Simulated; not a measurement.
# La4Rh4Cu4S4, r2SCAN: a self-consistent calculation at fixed positions

Program: an electronic-structure code (development build), plane waves with its own PAW datasets. The cell is a known structure type with other elements put in, at an estimated volume. It was generated, and needn't be a real material.

## Input

Lengths are in Å, energies in eV and positions fractional. Keys for the starting density, mixing and convergence are left out.

```yaml
crystal:
  lattice:
    - [6.087244, 0.0, 0.0]
    - [0.0, 7.280889, 0.0]
    - [-0.615322, 0.0, 6.970103]
  atoms:
    - { symbol: La, position: [0.35383, 0.03108, 0.22166] }
    - { symbol: La, position: [0.64617, 0.53108, 0.27834] }
    - { symbol: La, position: [0.64617, 0.96892, 0.77834] }
    - { symbol: La, position: [0.35383, 0.46892, 0.72166] }
    - { symbol: Rh, position: [0.12498, 0.39784, 0.27801] }
    - { symbol: Rh, position: [0.87502, 0.89784, 0.22199] }
    - { symbol: Rh, position: [0.87502, 0.60216, 0.72199] }
    - { symbol: Rh, position: [0.12498, 0.10216, 0.77801] }
    - { symbol: Cu, position: [0.06688, 0.66396, 0.04289] }
    - { symbol: Cu, position: [0.93312, 0.16396, 0.45711] }
    - { symbol: Cu, position: [0.93312, 0.33604, 0.95711] }
    - { symbol: Cu, position: [0.06688, 0.83604, 0.54289] }
    - { symbol: S, position: [0.59187, 0.27128, 0.00154] }
    - { symbol: S, position: [0.40813, 0.77128, 0.49846] }
    - { symbol: S, position: [0.40813, 0.72872, 0.99846] }
    - { symbol: S, position: [0.59187, 0.22872, 0.50154] }
kpoints:
  mp_grid: { grid: [3, 3, 3], shift: [0.0, 0.0, 0.5] }
magnetization:
  spin_polarized: false
scf:
  occupations: { method: cold, width: 0.011 }
  lower_state_search: "off"
hamiltonian:
  pseudopotentials: { kind: paw }
  xc: r2scan
basis:
  ecutwfc: 500
```

## Result

- Free energy: -80877.2752 eV per cell, -5054.8297 eV per atom (its zero depends on the PAW datasets)
- Energy extrapolated to zero smearing: -80877.2750 eV per cell
- Valence electrons: 212
- k-points at the start of the run: 10
- Spin: not polarised

Electrons near each atom are the smooth valence density's integral over a sphere (radii in Å: La 1.40, Rh 1.40, Cu 1.40, S 1.32). The spheres may overlap, only waves up to 11 Å⁻¹ are summed, and the values aren't ionic charges.

| Atom | Electrons |
|---|---|
| La 1 | 8.33 |
| La 2 | 8.33 |
| La 3 | 8.33 |
| La 4 | 8.33 |
| Rh 5 | 16.24 |
| Rh 6 | 16.24 |
| Rh 7 | 16.24 |
| Rh 8 | 16.24 |
| Cu 9 | 18.84 |
| Cu 10 | 18.84 |
| Cu 11 | 18.84 |
| Cu 12 | 18.84 |
| S 13 | 5.66 |
| S 14 | 5.66 |
| S 15 | 5.66 |
| S 16 | 5.66 |

Long-wave Fourier components of the smooth valence density, as its integral over the cell times exp(-iG·r), in electrons:

| h k l | d, Å | Re | Im |
|---|---|---|---|
| 1 0 0 | 6.064 | 70.7 | 0.00 |
| 0 1 1 | 5.035 | -23.3 | 0.00 |
| 0 1 -1 | 5.035 | -23.3 | 0.00 |
| 1 1 0 | 4.659 | 4.98 | 0.00 |
| 1 -1 0 | 4.659 | -4.98 | 0.00 |
| 1 1 -1 | 4.000 | -39.3 | 0.00 |
| 1 -1 -1 | 4.000 | -39.3 | 0.00 |
| 1 1 1 | 3.758 | -9.93 | 0.00 |
| 1 -1 1 | 3.758 | -9.93 | 0.00 |
| 0 2 0 | 3.640 | -9.57 | 0.00 |
| 0 0 2 | 3.485 | 2.13 | 0.00 |
| 0 2 1 | 3.227 | 22.3 | 0.00 |
| 0 2 -1 | 3.227 | -22.3 | 0.00 |
| 0 1 2 | 3.143 | 33.9 | 0.00 |

This state isn't known to be the ground state.
